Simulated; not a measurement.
# RhF6O2Cl, a composed functional: a self-consistent calculation at fixed positions

Program: an electronic-structure code (development build), plane waves with its own PAW datasets. The cell is a crystal's, with a point defect. It was generated, and needn't be a real material.

## Input

Lengths are in Å, energies in eV and positions fractional. Keys for the starting density, mixing and convergence are left out.

```yaml
crystal:
  lattice:
    - [5.346759, 0.028611, 0.027755]
    - [1.16969, 5.385891, -0.049972]
    - [0.065777, 1.04256, 5.434741]
  atoms:
    - { symbol: Rh, position: [0.984577, 0.999269, 0.001696] }
    - { symbol: F, position: [0.082273, 0.242934, 0.67967] }
    - { symbol: F, position: [0.908845, 0.770799, 0.298793] }
    - { symbol: O, position: [0.52648, 0.569063, 0.555177] }
    - { symbol: O, position: [0.48095, 0.408202, 0.455482] }
    - { symbol: F, position: [0.224925, 0.703316, 0.910839] }
    - { symbol: F, position: [0.766341, 0.308666, 0.112317] }
    - { symbol: F, position: [0.299995, 0.055151, 0.20428] }
    - { symbol: F, position: [0.695722, 0.936291, 0.790601] }
    - { symbol: Cl, position: [0.561531, 0.982959, 0.468231] }
kpoints:
  mp_grid: { grid: [2, 2, 2], shift: [0, 0, 0] }
magnetization:
  spin_polarized: false
scf:
  occupations: { method: fermi_dirac }
hamiltonian:
  pseudopotentials: { kind: paw }
  xc:
    exchange: pbe
    correlation: pbe
    exx: [{ coeff: 0.181, omega: 1.065 }, { coeff: 0.136 }]
total_charge: 1
basis:
  ecutwfc: 420
```

## Result

The hybrid ran on the mesh above. Its free energy and density were then corrected to a 4×4×4 mesh, by adding the change that a PBE run showed between the two meshes.

- Free energy: -13449.8443 eV per cell, -1344.9844 eV per atom (its zero depends on the PAW datasets)
- Valence electrons: 77
- k-points at the start of the run: 8
- Spin: not polarised

Electrons near each atom are the smooth valence density's integral over a sphere (radii in Å: Rh 1.40, F 0.96, O 0.95, Cl 1.28). The spheres may overlap, only waves up to 11 Å⁻¹ are summed, and the values aren't ionic charges.

| Atom | Electrons |
|---|---|
| Rh 1 | 15.85 |
| F 2 | 6.52 |
| F 3 | 6.56 |
| O 4 | 5.81 |
| O 5 | 5.81 |
| F 6 | 6.56 |
| F 7 | 6.54 |
| F 8 | 6.58 |
| F 9 | 6.59 |
| Cl 10 | 5.87 |

Long-wave Fourier components of the smooth valence density, as its integral over the cell times exp(-iG·r), in electrons:

| h k l | d, Å | Re | Im |
|---|---|---|---|
| 0 0 1 | 5.445 | 8.24 | -1.85 |
| 0 1 0 | 5.294 | 18.9 | 0.31 |
| 1 0 0 | 5.218 | 7.45 | 3.70 |
| 1 1 0 | 4.202 | 13.7 | 2.44 |
| 0 1 1 | 4.186 | 14.5 | 0.17 |
| 1 0 -1 | 3.808 | 19.1 | -1.14 |
| 1 0 1 | 3.728 | 22.5 | -0.68 |
| 1 1 1 | 3.546 | 16.8 | 0.27 |
| 0 1 -1 | 3.497 | 15.6 | 2.93 |
| 1 -1 0 | 3.368 | 12.1 | 1.73 |
| 1 1 -1 | 3.143 | 15.3 | 0.56 |
| 1 -1 -1 | 3.042 | 15.5 | -1.88 |
| 0 0 2 | 2.722 | 5.20 | -1.26 |
| 1 -1 1 | 2.714 | -23.8 | -0.42 |

This state isn't known to be the ground state.
